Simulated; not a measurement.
# WHf, r2SCAN: a self-consistent calculation at fixed positions

Program: an electronic-structure code (development build), plane waves with its own PAW datasets. The cell is a known structure type with other elements put in, at an estimated volume. It was generated, and needn't be a real material.

## Input

Lengths are in Å, energies in eV and positions fractional. Keys for the starting density, mixing and convergence are left out.

```yaml
crystal:
  lattice:
    - [1.70603666, 2.95494023, 0.0]
    - [-1.70603666, 2.95494023, 0.0]
    - [0.0, 0.0, 3.32323411]
  atoms:
    - { symbol: W, position: [0.0, 0.0, 0.0] }
    - { symbol: Hf, position: [0.6667, 0.6666, 0.5] }
kpoints:
  mp_grid: { grid: [6, 6, 5], shift: [0.0, 0.0, 0.0] }
magnetization:
  spin_polarized: false
scf:
  occupations: { method: fermi_dirac, width: 0.0118 }
  lower_state_search: "off"
hamiltonian:
  pseudopotentials: { kind: paw }
  xc: r2scan
basis:
  ecutwfc: 500
```

## Result

- Free energy: -26127.6218 eV per cell, -13063.8109 eV per atom (its zero depends on the PAW datasets)
- Energy extrapolated to zero smearing: -26127.6203 eV per cell
- Valence electrons: 40
- k-points at the start of the run: 39
- Spin: not polarised

Electrons near each atom are the smooth valence density's integral over a sphere (radii in Å: W 1.40, Hf 1.40). The spheres may overlap, only waves up to 11 Å⁻¹ are summed, and the values aren't ionic charges.

| Atom | Electrons |
|---|---|
| W 1 | 12.98 |
| Hf 2 | 24.80 |

Long-wave Fourier components of the smooth valence density, as its integral over the cell times exp(-iG·r), in electrons:

| h k l | d, Å | Re | Im |
|---|---|---|---|
| 0 0 1 | 3.323 | -10.4 | 0.00 |
| 0 1 0 | 2.955 | -1.36 | 15.0 |
| 1 0 0 | 2.955 | -1.35 | 15.0 |
| 1 1 0 | 2.955 | -1.35 | -15.0 |
| 0 1 1 | 2.208 | 11.5 | -11.7 |
| 0 1 -1 | 2.208 | 11.5 | -11.7 |
| 1 0 1 | 2.208 | 11.4 | -11.7 |
| 1 0 -1 | 2.208 | 11.4 | -11.7 |
| 1 1 1 | 2.208 | 11.4 | 11.7 |
| 1 1 -1 | 2.208 | 11.4 | 11.7 |
| 1 -1 0 | 1.706 | 12.6 | -0.01 |
| 1 2 0 | 1.706 | 12.6 | 0.01 |
| 2 1 0 | 1.706 | 12.6 | 0.00 |
| 0 0 2 | 1.662 | 11.6 | 0.00 |

This state isn't known to be the ground state.
